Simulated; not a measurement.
# CoBr2, a composed functional: a self-consistent calculation at fixed positions

Program: an electronic-structure code (development build), plane waves with its own PAW datasets. The cell is a known structure type with other elements put in, at an estimated volume. It was generated, and needn't be a real material.

## Input

Lengths are in Å, energies in eV and positions fractional. Keys for the starting density, mixing and convergence are left out.

```yaml
crystal:
  lattice:
    - [3.801139, 0.0, 0.0]
    - [-1.900569, 3.291885, 0.0]
    - [-1.900569, 1.097295, 5.746137]
  atoms:
    - { symbol: Co, position: [0.0, 0.0, 0.0] }
    - { symbol: Br, position: [0.25, 0.75, 0.75] }
    - { symbol: Br, position: [0.75, 0.25, 0.25] }
kpoints:
  mp_grid: { grid: [6, 6, 3], shift: [0.0, 0.0, 0.5] }
magnetization:
  spin_polarized: false
scf:
  occupations: { method: fermi_dirac }
  lower_state_search: "off"
hamiltonian:
  pseudopotentials: { kind: paw }
  xc: { exchange: { b88: 0.87, pbe: 0.13 }, correlation: pbe }
basis:
  ecutwfc: 420
```

## Result

- Free energy: -10719.7841 eV per cell, -3573.2614 eV per atom (its zero depends on the PAW datasets)
- Energy extrapolated to zero smearing: -10719.6973 eV per cell
- Valence electrons: 31
- k-points at the start of the run: 34
- Spin: not polarised

Electrons near each atom are the smooth valence density's integral over a sphere (radii in Å: Co 1.39, Br 1.40). The spheres may overlap, only waves up to 11 Å⁻¹ are summed, and the values aren't ionic charges.

| Atom | Electrons |
|---|---|
| Co 1 | 16.20 |
| Br 2 | 6.02 |
| Br 3 | 6.02 |

Long-wave Fourier components of the smooth valence density, as the integral over the cell of the density times exp(-iG·r), in electrons:

| h k l | d, Å | Re | Im |
|---|---|---|---|
| 0 0 1 | 5.746 | 15.4 | 0.00 |
| 1 0 0 | 3.233 | 13.0 | 0.00 |
| 1 -1 -1 | 3.233 | 13.0 | 0.00 |
| 0 1 0 | 3.233 | 13.0 | 0.00 |
| 0 1 1 | 3.075 | 6.78 | 0.00 |
| 1 0 -1 | 3.075 | 6.78 | 0.00 |
| 1 -1 0 | 3.075 | 6.78 | 0.00 |
| 0 0 2 | 2.873 | 7.11 | 0.00 |
| 0 1 -1 | 2.616 | 15.8 | 0.00 |
| 1 0 1 | 2.616 | 15.8 | 0.00 |
| 1 -1 -2 | 2.616 | 15.8 | 0.00 |
| 0 1 2 | 2.381 | 10.9 | 0.00 |
| 1 0 -2 | 2.381 | 10.9 | 0.00 |
| 1 -1 1 | 2.381 | 10.9 | 0.00 |

This state isn't known to be the ground state. Spin polarisation was switched off, and a magnetic state may lie much lower.
